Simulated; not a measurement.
# Si2O8Co4, r2SCAN: a self-consistent calculation at fixed positions

Program: an electronic-structure code (development build), plane waves with its own PAW datasets. The cell is a slab in vacuum. It was generated, and needn't be a real material.

## Input

Lengths are in Å, energies in eV and positions fractional. Keys for the starting density, mixing and convergence are left out.

```yaml
crystal:
  lattice:
    - [5.630548, 0.0, 0.0]
    - [-2.818989, -4.860263, 0.0]
    - [0.0, 0.0, 12.996979]
  atoms:
    - { symbol: Si, position: [0.923011, 0.026828, 0.092733] }
    - { symbol: Si, position: [0.550015, 0.423685, 0.18377] }
    - { symbol: O, position: [0.899814, 0.617327, 0.247799] }
    - { symbol: O, position: [0.148745, 0.444147, 0.050052] }
    - { symbol: O, position: [0.546853, 0.391512, 0.042534] }
    - { symbol: O, position: [0.092573, 0.899285, 0.061543] }
    - { symbol: O, position: [0.400149, 0.05313, 0.222574] }
    - { symbol: O, position: [0.582048, 0.939258, 0.055924] }
    - { symbol: O, position: [0.391949, 0.58336, 0.233487] }
    - { symbol: O, position: [0.929186, 0.090501, 0.22049] }
    - { symbol: Co, position: [0.626912, 0.936097, 0.304775] }
    - { symbol: Co, position: [0.092536, 0.384283, 0.308173] }
    - { symbol: Co, position: [0.273589, 0.817018, 0.143712] }
    - { symbol: Co, position: [0.039056, 0.89245, 0.311766] }
kpoints:
  mp_grid: { grid: [4, 4, 1], shift: [0.0, 0.0, 0.0] }
magnetization:
  spin_polarized: false
scf:
  occupations: { method: fermi_dirac, width: 0.014 }
  lower_state_search: "off"
hamiltonian:
  pseudopotentials: { kind: paw }
  xc: r2scan
basis:
  ecutwfc: 500
```

## Result

- Free energy: -26336.4251 eV per cell, -1881.1732 eV per atom (its zero depends on the PAW datasets)
- Energy extrapolated to zero smearing: -26336.4182 eV per cell
- Valence electrons: 124
- k-points at the start of the run: 10
- Spin: not polarised

Electrons near each atom are the smooth valence density's integral over a sphere (radii in Å: Si 1.40, O 0.95, Co 1.39). The spheres may overlap, only waves up to 11 Å⁻¹ are summed, and the values aren't ionic charges.

| Atom | Electrons |
|---|---|
| Si 1 | 5.88 |
| Si 2 | 4.68 |
| O 3 | 5.90 |
| O 4 | 5.38 |
| O 5 | 5.41 |
| O 6 | 5.99 |
| O 7 | 6.02 |
| O 8 | 5.62 |
| O 9 | 5.91 |
| O 10 | 5.92 |
| Co 11 | 16.98 |
| Co 12 | 17.19 |
| Co 13 | 18.78 |
| Co 14 | 17.84 |

Long-wave Fourier components of the smooth valence density, as the integral over the cell of the density times exp(-iG·r), in electrons:

| h k l | d, Å | Re | Im |
|---|---|---|---|
| 0 0 1 | 12.997 | 22.4 | -95.9 |
| 0 0 2 | 6.498 | -43.1 | -7.41 |
| 1 -1 0 | 4.874 | -10.5 | 11.9 |
| 1 0 0 | 4.871 | 12.7 | -18.1 |
| 0 1 0 | 4.860 | 21.5 | 18.9 |
| 1 -1 1 | 4.564 | 4.55 | 1.68 |
| 1 -1 -1 | 4.564 | -18.3 | -15.5 |
| 1 0 1 | 4.561 | -22.5 | -23.5 |
| 1 0 -1 | 4.561 | 3.77 | 2.40 |
| 0 1 1 | 4.552 | 16.7 | -13.8 |
| 0 1 -1 | 4.552 | -15.6 | 23.7 |
| 0 0 3 | 4.332 | 27.8 | 14.2 |
| 1 -1 2 | 3.899 | -9.14 | 1.07 |
| 1 -1 -2 | 3.899 | 15.2 | -21.3 |

This state isn't known to be the ground state. Spin polarisation was switched off, and a magnetic state may lie much lower.
